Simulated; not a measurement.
# Cu2Eu3Ag2Se4, r2SCAN: a self-consistent calculation at fixed positions

Program: an electronic-structure code (development build), plane waves with its own PAW datasets. The cell is a known structure type with other elements put in, at an estimated volume. It was generated, and needn't be a real material.

## Input

Lengths are in Å, energies in eV and positions fractional. Keys for the starting density, mixing and convergence are left out.

```yaml
crystal:
  lattice:
    - [4.455614, 0.0, 0.0]
    - [-2.227807, 3.85868, 0.0]
    - [0.0, 0.0, 16.330093]
  atoms:
    - { symbol: Cu, position: [0.3333, 0.6667, 0.1364] }
    - { symbol: Cu, position: [0.6667, 0.3333, 0.8636] }
    - { symbol: Eu, position: [0.0, 0.0, 0.0] }
    - { symbol: Ag, position: [0.3333, 0.6667, 0.5596] }
    - { symbol: Ag, position: [0.6667, 0.3333, 0.4404] }
    - { symbol: Eu, position: [0.0, 0.0, 0.2729] }
    - { symbol: Eu, position: [0.0, 0.0, 0.7271] }
    - { symbol: Se, position: [0.3333, 0.6667, 0.8641] }
    - { symbol: Se, position: [0.6667, 0.3333, 0.1359] }
    - { symbol: Se, position: [0.3333, 0.6667, 0.394] }
    - { symbol: Se, position: [0.6667, 0.3333, 0.606] }
kpoints:
  mp_grid: { grid: [5, 5, 2], shift: [0.0, 0.0, 0.0] }
magnetization:
  spin_polarized: false
scf:
  occupations: { method: fermi_dirac }
  lower_state_search: standard
hamiltonian:
  pseudopotentials: { kind: paw }
  xc: r2scan
basis:
  ecutwfc: 500
```

## Result

- Free energy: -76709.7353 eV per cell, -6973.6123 eV per atom (its zero depends on the PAW datasets)
- Energy extrapolated to zero smearing: -76709.4648 eV per cell
- Valence electrons: 191
- k-points at the start of the run: 26 (the crystal's symmetry wasn't imposed)
- Spin: not polarised

Electrons near each atom are the smooth valence density's integral over a sphere (radii in Å: Cu 1.40, Eu 1.40, Ag 1.40, Se 1.40). The spheres may overlap, only waves up to 11 Å⁻¹ are summed, and the values aren't ionic charges.

| Atom | Electrons |
|---|---|
| Cu 1 | 18.40 |
| Cu 2 | 18.40 |
| Eu 3 | 14.66 |
| Ag 4 | 18.05 |
| Ag 5 | 18.05 |
| Eu 6 | 14.67 |
| Eu 7 | 14.67 |
| Se 8 | 15.01 |
| Se 9 | 15.01 |
| Se 10 | 15.11 |
| Se 11 | 15.11 |

Long-wave Fourier components of the smooth valence density, as its integral over the cell times exp(-iG·r), in electrons:

| h k l | d, Å | Re | Im |
|---|---|---|---|
| 0 0 1 | 16.330 | -2.45 | 0.00 |
| 0 0 2 | 8.165 | 9.91 | 0.00 |
| 0 0 3 | 5.443 | -30.2 | 0.00 |
| 0 0 4 | 4.082 | -44.4 | 0.00 |
| 0 1 0 | 3.859 | -20.9 | 0.00 |
| 1 0 0 | 3.859 | -20.9 | 0.00 |
| 1 -1 0 | 3.859 | -21.0 | 0.00 |
| 0 1 1 | 3.755 | 21.6 | 0.00 |
| 0 1 -1 | 3.755 | 3.91 | 0.00 |
| 1 0 1 | 3.755 | 3.89 | 0.00 |
| 1 0 -1 | 3.755 | 21.7 | 0.00 |
| 1 -1 1 | 3.755 | 21.7 | 0.00 |
| 1 -1 -1 | 3.755 | 3.90 | 0.00 |
| 0 1 2 | 3.489 | -16.6 | 0.00 |

This state isn't known to be the ground state.
